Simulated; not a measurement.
# Pb2Nb2Na2, r2SCAN0: a self-consistent calculation at fixed positions

Program: an electronic-structure code (development build), plane waves with its own PAW datasets. The cell is a known structure type with other elements put in, at an estimated volume. It was generated, and needn't be a real material.

## Input

Lengths are in Å, energies in eV and positions fractional. Keys for the starting density, mixing and convergence are left out.

```yaml
crystal:
  lattice:
    - [3.96582748, 0.0, 0.0]
    - [0.0, 3.96582748, 0.0]
    - [0.0, 0.0, 8.23601229]
  atoms:
    - { symbol: Pb, position: [0.25, 0.25, 0.16392] }
    - { symbol: Pb, position: [0.75, 0.75, 0.83608] }
    - { symbol: Nb, position: [0.25, 0.25, 0.66297], spin: 1.0 }
    - { symbol: Nb, position: [0.75, 0.75, 0.33703], spin: -1.0 }
    - { symbol: Na, position: [0.75, 0.25, 0.0] }
    - { symbol: Na, position: [0.25, 0.75, 0.0] }
kpoints:
  mp_grid: { grid: [5, 5, 3], shift: [0, 0, 0] }
magnetization:
  spin_polarized: true
scf:
  occupations: { method: fermi_dirac }
hamiltonian:
  pseudopotentials: { kind: paw }
  xc: r2scan0
basis:
  ecutwfc: 500
```

## Result

- Free energy: -35927.6805 eV per cell, -5987.9468 eV per atom (its zero depends on the PAW datasets)
- Energy extrapolated to zero smearing: -35927.6693 eV per cell
- Valence electrons: 72
- k-points at the start of the run: 12
- Spin: collinear
- Total spin moment of the cell: about 0.0 μB

Electrons near each atom are the smooth valence density's integral over a sphere (radii in Å: Pb 1.40, Nb 1.40, Na 1.40). The spheres may overlap, only waves up to 11 Å⁻¹ are summed, and the values aren't ionic charges. The spin moments are the program's own, from other spheres that don't overlap.

| Atom | Electrons | Spin moment, μB |
|---|---|---|
| Pb 1 | 12.40 | 0.01 |
| Pb 2 | 12.40 | -0.01 |
| Nb 3 | 10.91 | 2.21 |
| Nb 4 | 10.91 | -2.21 |
| Na 5 | 9.36 | 0.00 |
| Na 6 | 9.36 | 0.00 |

Long-wave Fourier components of the smooth valence density, as its integral over the cell times exp(-iG·r), in electrons:

| h k l | d, Å | Re | Im |
|---|---|---|---|
| 0 0 1 | 8.236 | 17.8 | 0.00 |
| 0 0 2 | 4.118 | -2.54 | 0.00 |
| 0 1 1 | 3.573 | -1.56 | 0.00 |
| 0 1 -1 | 3.573 | 1.56 | 0.00 |
| 1 0 1 | 3.573 | -1.56 | 0.00 |
| 1 0 -1 | 3.573 | 1.56 | 0.00 |
| 0 1 2 | 2.857 | -23.8 | 0.00 |
| 0 1 -2 | 2.857 | 23.8 | 0.00 |
| 1 0 2 | 2.857 | -23.8 | 0.00 |
| 1 0 -2 | 2.857 | 23.8 | 0.00 |
| 1 1 0 | 2.804 | -13.3 | 0.00 |
| 1 -1 0 | 2.804 | 13.3 | 0.00 |
| 0 0 3 | 2.745 | 11.2 | 0.00 |
| 1 1 1 | 2.655 | 11.7 | 0.00 |

This state isn't known to be the ground state.
